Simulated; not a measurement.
# Pd3Pu, PBE: a self-consistent calculation at fixed positions

Program: an electronic-structure code (development build), plane waves with its own PAW datasets. The cell matches entry 1538729 of the Crystallography Open Database, at 1.044 times its volume per atom.

## Input

Lengths are in Å, energies in eV and positions fractional. Keys for the starting density, mixing and convergence are left out.

```yaml
crystal:
  lattice:
    - [4.16366642, 0.0, 0.0]
    - [0.0, 4.16366642, 0.0]
    - [0.0, 0.0, 4.16366642]
  atoms:
    - { symbol: Pd, position: [0.0, 0.5, 0.5] }
    - { symbol: Pd, position: [0.5, 0.0, 0.5] }
    - { symbol: Pd, position: [0.5, 0.5, 0.0] }
    - { symbol: Pu, position: [0.0, 0.0, 0.0] }
kpoints:
  mp_grid: { grid: [4, 4, 4], shift: [0.5, 0.5, 0.5] }
magnetization:
  spin_polarized: true
scf:
  occupations: { method: fermi_dirac }
hamiltonian:
  pseudopotentials: { kind: paw }
  xc: pbe
basis:
  ecutwfc: 420
```

## Result

- Free energy: -35992.8985 eV per cell, -8998.2246 eV per atom (its zero depends on the PAW datasets)
- Energy extrapolated to zero smearing: -35992.7390 eV per cell
- Valence electrons: 70
- k-points at the start of the run: 4
- Spin: collinear
- Total spin moment of the cell: about 4.5 μB

Electrons near each atom are the smooth valence density's integral over a sphere (radii in Å: Pd 1.40, Pu 1.40). The spheres may overlap, only waves up to 11 Å⁻¹ are summed, and the values aren't ionic charges. The spin moments are the program's own, from other spheres that don't overlap.

| Atom | Electrons | Spin moment, μB |
|---|---|---|
| Pd 1 | 17.31 | -0.09 |
| Pd 2 | 17.31 | -0.09 |
| Pd 3 | 17.31 | -0.09 |
| Pu 4 | 13.35 | 4.54 |

Long-wave Fourier components of the smooth valence density, as the integral over the cell of the density times exp(-iG·r), in electrons:

| h k l | d, Å | Re | Im |
|---|---|---|---|
| 0 0 1 | 4.164 | -3.85 | 0.00 |
| 0 1 0 | 4.164 | -3.85 | 0.00 |
| 1 0 0 | 4.164 | -3.85 | 0.00 |
| 0 1 1 | 2.944 | -4.23 | 0.00 |
| 0 1 -1 | 2.944 | -4.23 | 0.00 |
| 1 0 1 | 2.944 | -4.23 | 0.00 |
| 1 0 -1 | 2.944 | -4.23 | 0.00 |
| 1 1 0 | 2.944 | -4.23 | 0.00 |
| 1 -1 0 | 2.944 | -4.23 | 0.00 |
| 1 1 1 | 2.404 | 33.4 | 0.00 |
| 1 1 -1 | 2.404 | 33.4 | 0.00 |
| 1 -1 1 | 2.404 | 33.4 | 0.00 |
| 1 -1 -1 | 2.404 | 33.4 | 0.00 |
| 0 0 2 | 2.082 | 27.4 | 0.00 |

This state isn't known to be the ground state. An open f shell has many self-consistent states, and a run often ends in a higher one.
